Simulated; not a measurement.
# LiBa2OsO6, a composed functional: a self-consistent calculation at fixed positions

Program: an electronic-structure code (development build), plane waves with its own PAW datasets. The cell matches entry 1535156 of the Crystallography Open Database, at 1.015 times its volume per atom.

## Input

Lengths are in Å, energies in eV and positions fractional. Keys for the starting density, mixing and convergence are left out.

```yaml
crystal:
  lattice:
    - [0.0, 4.071913, 4.071913]
    - [4.071913, 0.0, 4.071913]
    - [4.071913, 4.071913, 0.0]
  atoms:
    - { symbol: Li, position: [0.5, 0.5, 0.5] }
    - { symbol: Ba, position: [0.25, 0.25, 0.25] }
    - { symbol: Ba, position: [0.75, 0.75, 0.75] }
    - { symbol: Os, position: [0.0, 0.0, 0.0] }
    - { symbol: O, position: [0.767, 0.233, 0.233] }
    - { symbol: O, position: [0.233, 0.767, 0.233] }
    - { symbol: O, position: [0.233, 0.767, 0.767] }
    - { symbol: O, position: [0.767, 0.233, 0.767] }
    - { symbol: O, position: [0.233, 0.233, 0.767] }
    - { symbol: O, position: [0.767, 0.767, 0.233] }
kpoints:
  mp_grid: { grid: [4, 4, 4], shift: [0.0, 0.0, 0.0] }
magnetization:
  spin_polarized: false
scf:
  occupations: { method: fermi_dirac }
  lower_state_search: "off"
hamiltonian:
  pseudopotentials: { kind: paw }
  xc: { exchange: pbe, correlation: pbe }
basis:
  ecutwfc: 420
```

## Result

- Free energy: -26898.8429 eV per cell, -2689.8843 eV per atom (its zero depends on the PAW datasets)
- Energy extrapolated to zero smearing: -26898.7662 eV per cell
- Valence electrons: 75
- k-points at the start of the run: 8
- Spin: not polarised

Electrons near each atom are the smooth valence density's integral over a sphere (radii in Å: Li 1.40, Ba 1.40, Os 1.40, O 0.95). The spheres may overlap, only waves up to 11 Å⁻¹ are summed, and the values aren't ionic charges.

| Atom | Electrons |
|---|---|
| Li 1 | 3.02 |
| Ba 2 | 7.38 |
| Ba 3 | 7.38 |
| Os 4 | 16.04 |
| O 5 | 5.69 |
| O 6 | 5.69 |
| O 7 | 5.69 |
| O 8 | 5.69 |
| O 9 | 5.69 |
| O 10 | 5.69 |

Long-wave Fourier components of the smooth valence density, as its integral over the cell times exp(-iG·r), in electrons:

| h k l | d, Å | Re | Im |
|---|---|---|---|
| 0 0 1 | 4.702 | 13.2 | 0.00 |
| 0 1 0 | 4.702 | 13.2 | 0.00 |
| 1 0 0 | 4.702 | 13.2 | 0.00 |
| 1 1 1 | 4.702 | 13.2 | 0.00 |
| 0 1 1 | 4.072 | 13.3 | 0.00 |
| 1 0 1 | 4.072 | 13.3 | 0.00 |
| 1 1 0 | 4.072 | 13.3 | 0.00 |
| 0 1 -1 | 2.879 | 8.20 | 0.00 |
| 1 0 -1 | 2.879 | 8.20 | 0.00 |
| 1 1 2 | 2.879 | 8.20 | 0.00 |
| 1 2 1 | 2.879 | 8.20 | 0.00 |
| 1 -1 0 | 2.879 | 8.20 | 0.00 |
| 2 1 1 | 2.879 | 8.20 | 0.00 |
| 0 1 2 | 2.455 | 4.52 | 0.00 |

This state isn't known to be the ground state.
